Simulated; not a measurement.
# LiCu2O6Cl, PBE with on-site exact exchange: a self-consistent calculation at fixed positions

Program: an electronic-structure code (development build), plane waves with its own PAW datasets. The cell is a known structure type with other elements put in, at an estimated volume. It was generated, and needn't be a real material.

## Input

Lengths are in Å, energies in eV and positions fractional. Keys for the starting density, mixing and convergence are left out.

```yaml
crystal:
  lattice:
    - [5.15438911, 0.0, 0.0]
    - [-2.57719405, 4.46383548, 0.0]
    - [0.0, 0.0, 7.23296971]
  atoms:
    - { symbol: Li, position: [0.0, 0.0, 0.0] }
    - { symbol: Cu, position: [0.3333, 0.6667, 0.0], spin: 1.0 }
    - { symbol: Cu, position: [0.6667, 0.3333, 0.0], spin: 1.0 }
    - { symbol: O, position: [0.0, 0.63615, 0.1334] }
    - { symbol: O, position: [0.36385, 0.36385, 0.1334] }
    - { symbol: O, position: [0.63615, 0.0, 0.1334] }
    - { symbol: O, position: [0.36385, 0.0, 0.8666] }
    - { symbol: O, position: [0.63615, 0.63615, 0.8666] }
    - { symbol: O, position: [0.0, 0.36385, 0.8666] }
    - { symbol: Cl, position: [0.0, 0.0, 0.5] }
kpoints:
  mp_grid: { grid: [4, 4, 3], shift: [0.0, 0.0, 0.0] }
magnetization:
  spin_polarized: true
scf:
  occupations: { method: fermi_dirac }
hamiltonian:
  pseudopotentials: { kind: paw }
  xc: pbe
  hubbard:
    projectors: all-electron-ortho-atomic
    sites: [{ species: Cu, l: d, exx: { coeff: 0.23 } }]
basis:
  ecutwfc: 420
```

## Result

- Free energy: -17901.5113 eV per cell, -1790.1511 eV per atom (its zero depends on the PAW datasets)
- Energy extrapolated to zero smearing: -17901.3780 eV per cell
- Valence electrons: 84
- k-points at the start of the run: 17
- Spin: collinear
- Total spin moment of the cell: about 1.9 μB

Electrons near each atom are the smooth valence density's integral over a sphere (radii in Å: Li 1.40, Cu 1.40, O 0.95, Cl 1.28). The spheres may overlap, only waves up to 11 Å⁻¹ are summed, and the values aren't ionic charges. The spin moments are the program's own, from other spheres that don't overlap.

| Atom | Electrons | Spin moment, μB |
|---|---|---|
| Li 1 | 3.34 | 0.00 |
| Cu 2 | 19.80 | -0.15 |
| Cu 3 | 19.80 | -0.15 |
| O 4 | 5.44 | 0.20 |
| O 5 | 5.44 | 0.20 |
| O 6 | 5.44 | 0.20 |
| O 7 | 5.44 | 0.20 |
| O 8 | 5.44 | 0.20 |
| O 9 | 5.44 | 0.20 |
| Cl 10 | 5.80 | 0.85 |

Long-wave Fourier components of the smooth valence density, as its integral over the cell times exp(-iG·r), in electrons:

| h k l | d, Å | Re | Im |
|---|---|---|---|
| 0 0 1 | 7.233 | 54.8 | 0.00 |
| 0 1 0 | 4.464 | -12.3 | 0.00 |
| 1 0 0 | 4.464 | -12.3 | 0.00 |
| 1 -1 0 | 4.464 | -12.3 | 0.00 |
| 0 1 1 | 3.799 | -19.9 | 0.00 |
| 0 1 -1 | 3.799 | -19.9 | 0.00 |
| 1 0 1 | 3.799 | -19.9 | 0.00 |
| 1 0 -1 | 3.799 | -19.9 | 0.00 |
| 1 -1 1 | 3.799 | -19.9 | 0.00 |
| 1 -1 -1 | 3.799 | -19.9 | 0.00 |
| 0 0 2 | 3.616 | 34.0 | 0.00 |
| 0 1 2 | 2.810 | -8.63 | 0.00 |
| 0 1 -2 | 2.810 | -8.63 | 0.00 |
| 1 0 2 | 2.810 | -8.63 | 0.00 |

This state isn't known to be the ground state.
